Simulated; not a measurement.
# Cl2Se2Pb2, PBE: a self-consistent calculation at fixed positions

Program: an electronic-structure code (development build), plane waves with its own PAW datasets. The cell is a known structure type with other elements put in, at an estimated volume. It was generated, and needn't be a real material.

## Input

Lengths are in Å, energies in eV and positions fractional. Keys for the starting density, mixing and convergence are left out.

```yaml
crystal:
  lattice:
    - [4.451519, 0.0, 0.0]
    - [0.0, 4.451519, 0.0]
    - [0.0, 0.0, 7.545325]
  atoms:
    - { symbol: Cl, position: [0.0, 0.5, 0.635] }
    - { symbol: Cl, position: [0.5, 0.0, 0.365] }
    - { symbol: Se, position: [0.0, 0.0, 0.0] }
    - { symbol: Se, position: [0.5, 0.5, 0.0] }
    - { symbol: Pb, position: [0.0, 0.5, 0.18] }
    - { symbol: Pb, position: [0.5, 0.0, 0.82] }
kpoints:
  mp_grid: { grid: [4, 4, 3], shift: [0.0, 0.0, 0.5] }
magnetization:
  spin_polarized: false
scf:
  occupations: { method: gaussian, width: 0.194 }
  lower_state_search: "off"
hamiltonian:
  pseudopotentials: { kind: paw }
  xc: pbe
basis:
  ecutwfc: 420
```

## Result

- Free energy: -36909.3266 eV per cell, -6151.5544 eV per atom (its zero depends on the PAW datasets)
- Energy extrapolated to zero smearing: -36909.2791 eV per cell
- Valence electrons: 74
- k-points at the start of the run: 12
- Spin: not polarised

Electrons near each atom are the smooth valence density's integral over a sphere (radii in Å: Cl 1.28, Se 1.40, Pb 1.40). The spheres may overlap, only waves up to 11 Å⁻¹ are summed, and the values aren't ionic charges.

| Atom | Electrons |
|---|---|
| Cl 1 | 6.11 |
| Cl 2 | 6.11 |
| Se 3 | 15.27 |
| Se 4 | 15.27 |
| Pb 5 | 12.12 |
| Pb 6 | 12.12 |

Long-wave Fourier components of the smooth valence density, as its integral over the cell times exp(-iG·r), in electrons:

| h k l | d, Å | Re | Im |
|---|---|---|---|
| 0 0 1 | 7.545 | 31.7 | 0.00 |
| 0 1 1 | 3.834 | 0.00 | 9.58 |
| 0 1 -1 | 3.834 | 0.00 | -9.58 |
| 1 0 1 | 3.834 | 0.00 | -9.58 |
| 1 0 -1 | 3.834 | 0.00 | 9.58 |
| 0 0 2 | 3.773 | 12.0 | 0.00 |
| 1 1 0 | 3.148 | -0.67 | 0.00 |
| 1 -1 0 | 3.148 | -0.67 | 0.00 |
| 1 1 1 | 2.905 | 19.6 | 0.00 |
| 1 1 -1 | 2.905 | 19.6 | 0.00 |
| 1 -1 1 | 2.905 | 19.6 | 0.00 |
| 1 -1 -1 | 2.905 | 19.6 | 0.00 |
| 0 1 2 | 2.878 | 0.00 | 17.6 |
| 0 1 -2 | 2.878 | 0.00 | -17.6 |

This state isn't known to be the ground state.
